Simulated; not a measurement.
# K4P4Na2In2, PBE: a self-consistent calculation at fixed positions

Program: an electronic-structure code (development build), plane waves with its own PAW datasets. The cell matches entry 8104515 of the Crystallography Open Database, at 1.047 times its volume per atom.

## Input

Lengths are in Å, energies in eV and positions fractional. Keys for the starting density, mixing and convergence are left out.

```yaml
crystal:
  lattice:
    - [0.0, 0.0, 6.729898]
    - [6.751834, 0.0, 0.0]
    - [3.375917, 7.563354, -3.364949]
  atoms:
    - { symbol: K, position: [0.82266, 0.41528, 0.64532] }
    - { symbol: K, position: [0.17734, 0.58472, 0.35468] }
    - { symbol: K, position: [0.67734, 0.0606, 0.35468] }
    - { symbol: K, position: [0.32266, 0.9394, 0.64532] }
    - { symbol: P, position: [0.59868, 0.6155, 0.19736] }
    - { symbol: P, position: [0.40132, 0.3845, 0.80264] }
    - { symbol: P, position: [0.90132, 0.81286, 0.80264] }
    - { symbol: P, position: [0.09868, 0.18714, 0.19736] }
    - { symbol: Na, position: [0.25, 0.0, 0.0] }
    - { symbol: Na, position: [0.75, 0.0, 0.0] }
    - { symbol: In, position: [0.75, 0.5, 0.0] }
    - { symbol: In, position: [0.25, 0.5, 0.0] }
kpoints:
  mp_grid: { grid: [3, 3, 3], shift: [0.0, 0.0, 0.0] }
magnetization:
  spin_polarized: false
scf:
  occupations: { method: fermi_dirac }
  lower_state_search: "off"
hamiltonian:
  pseudopotentials: { kind: paw }
  xc: pbe
basis:
  ecutwfc: 420
```

## Result

- Free energy: -23347.6721 eV per cell, -1945.6393 eV per atom (its zero depends on the PAW datasets)
- Energy extrapolated to zero smearing: -23347.6709 eV per cell
- Valence electrons: 100
- k-points at the start of the run: 8
- Spin: not polarised

Electrons near each atom are the smooth valence density's integral over a sphere (radii in Å: K 1.40, P 1.39, Na 1.40, In 1.40). The spheres may overlap, only waves up to 11 Å⁻¹ are summed, and the values aren't ionic charges.

| Atom | Electrons |
|---|---|
| K 1 | 7.83 |
| K 2 | 7.83 |
| K 3 | 7.83 |
| K 4 | 7.83 |
| P 5 | 4.36 |
| P 6 | 4.36 |
| P 7 | 4.36 |
| P 8 | 4.36 |
| Na 9 | 8.32 |
| Na 10 | 8.32 |
| In 11 | 11.47 |
| In 12 | 11.47 |

Long-wave Fourier components of the smooth valence density, as its integral over the cell times exp(-iG·r), in electrons:

| h k l | d, Å | Re | Im |
|---|---|---|---|
| 0 0 1 | 7.563 | 26.6 | 0.00 |
| 0 1 0 | 6.165 | -8.01 | 0.00 |
| 0 1 1 | 6.165 | -8.01 | 0.00 |
| 0 1 2 | 4.040 | -4.64 | 0.00 |
| 0 1 -1 | 4.040 | -4.64 | 0.00 |
| 1 1 1 | 4.032 | 8.50 | 0.00 |
| 1 1 -1 | 4.032 | -8.50 | 0.00 |
| 1 -1 0 | 4.032 | -8.50 | 0.00 |
| 1 -1 -2 | 4.032 | 8.50 | 0.00 |
| 0 0 2 | 3.782 | 17.5 | 0.00 |
| 0 2 1 | 3.376 | 0.27 | 0.00 |
| 2 0 -1 | 3.365 | 1.17 | 0.00 |
| 0 2 0 | 3.083 | 39.1 | 0.00 |
| 0 2 2 | 3.083 | 39.1 | 0.00 |

This state isn't known to be the ground state.
